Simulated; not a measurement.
# SiCaO4Li2, r2SCAN: a self-consistent calculation at fixed positions

Program: an electronic-structure code (development build), plane waves with its own PAW datasets. The cell is a slab in vacuum. It was generated, and needn't be a real material.

## Input

Lengths are in Å, energies in eV and positions fractional. Keys for the starting density, mixing and convergence are left out.

```yaml
crystal:
  lattice:
    - [8.00447, 0.0, 0.0]
    - [-0.792885, 4.676127, 0.0]
    - [0.0, 0.0, 14.499076]
  atoms:
    - { symbol: Si, position: [0.292853, 0.815536, 0.093827] }
    - { symbol: Ca, position: [0.571562, 0.517611, 0.004546] }
    - { symbol: O, position: [0.802002, 0.214091, 0.051893] }
    - { symbol: O, position: [0.257201, 0.486525, 0.096166] }
    - { symbol: O, position: [0.127557, 0.897662, 0.017774] }
    - { symbol: O, position: [0.462234, 0.952374, 0.039633] }
    - { symbol: Li, position: [0.938414, 0.65841, 0.051528] }
    - { symbol: Li, position: [0.6536, 0.034466, 0.127518] }
kpoints:
  mp_grid: { grid: [3, 4, 1], shift: [0.0, 0.0, 0.0] }
magnetization:
  spin_polarized: false
scf:
  occupations: { method: gaussian, width: 0.2715 }
  lower_state_search: "off"
hamiltonian:
  pseudopotentials: { kind: paw }
  xc: r2scan
basis:
  ecutwfc: 500
```

## Result

- Free energy: -5145.6992 eV per cell, -643.2124 eV per atom (its zero depends on the PAW datasets)
- Energy extrapolated to zero smearing: -5145.6848 eV per cell
- Valence electrons: 44
- k-points at the start of the run: 7
- Spin: not polarised

Electrons near each atom are the smooth valence density's integral over a sphere (radii in Å: Si 1.40, Ca 1.40, O 0.95, Li 1.40). The spheres may overlap, only waves up to 11 Å⁻¹ are summed, and the values aren't ionic charges.

| Atom | Electrons |
|---|---|
| Si 1 | 5.97 |
| Ca 2 | 8.27 |
| O 3 | 5.51 |
| O 4 | 5.75 |
| O 5 | 5.60 |
| O 6 | 5.81 |
| Li 7 | 3.08 |
| Li 8 | 3.56 |

Long-wave Fourier components of the smooth valence density, as its integral over the cell times exp(-iG·r), in electrons:

| h k l | d, Å | Re | Im |
|---|---|---|---|
| 0 0 1 | 14.499 | 39.9 | -12.8 |
| 1 0 0 | 7.892 | -7.25 | -2.18 |
| 0 0 2 | 7.250 | 29.7 | -20.8 |
| 1 0 1 | 6.932 | -8.60 | 0.00 |
| 1 0 -1 | 6.932 | -4.59 | -2.84 |
| 1 0 2 | 5.339 | -7.95 | 2.37 |
| 1 0 -2 | 5.339 | -2.13 | -1.62 |
| 0 0 3 | 4.833 | 18.1 | -22.2 |
| 0 1 0 | 4.676 | 0.07 | 2.71 |
| 0 1 1 | 4.450 | 0.05 | 2.50 |
| 0 1 -1 | 4.450 | 0.29 | 2.95 |
| 1 -1 0 | 4.355 | -6.15 | 0.15 |
| 1 -1 1 | 4.171 | -1.32 | 3.04 |
| 1 -1 -1 | 4.171 | -8.63 | -5.49 |

This state isn't known to be the ground state.
